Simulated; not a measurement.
# C, PBE: a self-consistent calculation at fixed positions

Program: an electronic-structure code (development build), plane waves with its own PAW datasets. The system is an isolated atom, molecule or cluster in a periodic box.

## Input

Lengths are in Å, energies in eV and positions fractional. Keys for the starting density, mixing and convergence are left out.

```yaml
crystal:
  lattice:
    - [11.489163, 0.0, 0.0]
    - [0.0, 9.151191, 0.0]
    - [0.0, 0.0, 9.053518]
  atoms:
    - { symbol: C, position: [0.972751, 0.468776, 0.675078] }
kpoints:
  mp_grid: { grid: [1, 1, 1], shift: [0.0, 0.0, 0.0] }
magnetization:
  spin_polarized: false
scf:
  occupations: { method: fermi_dirac }
  lower_state_search: "off"
hamiltonian:
  pseudopotentials: { kind: paw }
  xc: pbe
basis:
  ecutwfc: 420
```

## Result

- Free energy: -242.0896 eV per cell, -242.0896 eV per atom (its zero depends on the PAW datasets)
- Energy extrapolated to zero smearing: -241.8986 eV per cell
- Valence electrons: 4
- k-points at the start of the run: 1
- Spin: not polarised

Electrons near each atom are the smooth valence density's integral over a sphere (radii in Å: C 1.06). The spheres may overlap, only waves up to 11 Å⁻¹ are summed, and the values aren't ionic charges.

| Atom | Electrons |
|---|---|
| C 1 | 2.86 |

Long-wave Fourier components of the smooth valence density, as its integral over the cell times exp(-iG·r), in electrons:

| h k l | d, Å | Re | Im |
|---|---|---|---|
| 1 0 0 | 11.489 | 3.75 | 0.65 |
| 0 1 0 | 9.151 | -3.63 | -0.72 |
| 0 0 1 | 9.053 | -1.68 | 3.29 |
| 1 1 0 | 7.158 | -3.29 | -1.27 |
| 1 -1 0 | 7.158 | -3.52 | 0.09 |
| 1 0 1 | 7.111 | -2.11 | 2.82 |
| 1 0 -1 | 7.111 | -1.04 | -3.36 |
| 0 1 1 | 6.436 | 2.12 | -2.69 |
| 0 1 -1 | 6.436 | 0.93 | 3.30 |
| 2 0 0 | 5.745 | 3.10 | 1.11 |
| 1 1 1 | 5.615 | 2.43 | -2.19 |
| 1 1 -1 | 5.615 | 0.34 | 3.25 |
| 1 -1 1 | 5.615 | 1.41 | -2.95 |
| 1 -1 -1 | 5.615 | 1.55 | 2.87 |

This state isn't known to be the ground state.
